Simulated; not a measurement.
# Tl2Au6Rb3, a composed functional: a self-consistent calculation at fixed positions

Program: an electronic-structure code (development build), plane waves with its own PAW datasets. The cell is a crystal's, with a point defect. It was generated, and needn't be a real material.

## Input

Lengths are in Å, energies in eV and positions fractional. Keys for the starting density, mixing and convergence are left out.

```yaml
crystal:
  lattice:
    - [5.764228, 0.020194, -0.009446]
    - [0.024054, 6.799038, -0.00726]
    - [-0.015095, -0.00974, 9.074215]
  atoms:
    - { symbol: Tl, position: [0.220457, 0.485853, 0.585072] }
    - { symbol: Tl, position: [0.761879, 0.473202, 0.420675] }
    - { symbol: Au, position: [0.24081, 0.210668, 0.77304] }
    - { symbol: Au, position: [0.259297, 0.770655, 0.761503] }
    - { symbol: Au, position: [0.713975, 0.813312, 0.19104] }
    - { symbol: Au, position: [0.779781, 0.235472, 0.210948] }
    - { symbol: Au, position: [0.947337, 0.016096, 0.995426] }
    - { symbol: Au, position: [0.512692, 0.004644, 0.988204] }
    - { symbol: Rb, position: [0.247385, 0.01628, 0.356376] }
    - { symbol: Rb, position: [0.244303, 0.504045, 0.119512] }
    - { symbol: Rb, position: [0.75255, 0.501482, 0.883587] }
kpoints:
  mp_grid: { grid: [3, 3, 2], shift: [0.5, 0.5, 0.0] }
magnetization:
  spin_polarized: false
scf:
  occupations: { method: fermi_dirac, width: 0.0772 }
  lower_state_search: "off"
hamiltonian:
  pseudopotentials: { kind: paw }
  xc: { exchange: r2scan, correlation: pbe }
basis:
  ecutwfc: 500
```

## Result

- Free energy: -111716.1528 eV per cell, -10156.0139 eV per atom (its zero depends on the PAW datasets)
- Energy extrapolated to zero smearing: -111716.1200 eV per cell
- Valence electrons: 167
- k-points at the start of the run: 10
- Spin: not polarised

Electrons near each atom are the smooth valence density's integral over a sphere (radii in Å: Tl 1.40, Au 1.40, Rb 1.40). The spheres may overlap, only waves up to 11 Å⁻¹ are summed, and the values aren't ionic charges.

| Atom | Electrons |
|---|---|
| Tl 1 | 11.45 |
| Tl 2 | 11.34 |
| Au 3 | 17.86 |
| Au 4 | 17.85 |
| Au 5 | 17.94 |
| Au 6 | 17.99 |
| Au 7 | 17.93 |
| Au 8 | 17.94 |
| Rb 9 | 7.47 |
| Rb 10 | 7.48 |
| Rb 11 | 7.48 |

Long-wave Fourier components of the smooth valence density, as its integral over the cell times exp(-iG·r), in electrons:

| h k l | d, Å | Re | Im |
|---|---|---|---|
| 0 0 1 | 9.074 | 36.6 | -2.62 |
| 0 1 0 | 6.799 | 19.1 | -6.50 |
| 1 0 0 | 5.764 | 1.75 | -0.69 |
| 0 1 -1 | 5.447 | 42.7 | 6.34 |
| 0 1 1 | 5.436 | 36.8 | -3.96 |
| 1 0 -1 | 4.873 | -59.7 | 15.8 |
| 1 0 1 | 4.858 | 53.0 | 16.0 |
| 0 0 2 | 4.537 | -14.7 | -2.30 |
| 1 1 0 | 4.412 | -2.16 | -7.45 |
| 1 -1 0 | 4.381 | -6.67 | 10.5 |
| 1 1 -1 | 3.974 | -3.41 | 10.3 |
| 1 1 1 | 3.962 | 0.70 | 6.13 |
| 1 -1 -1 | 3.947 | -7.01 | 11.7 |
| 1 -1 1 | 3.944 | 12.0 | 15.2 |

This state isn't known to be the ground state.
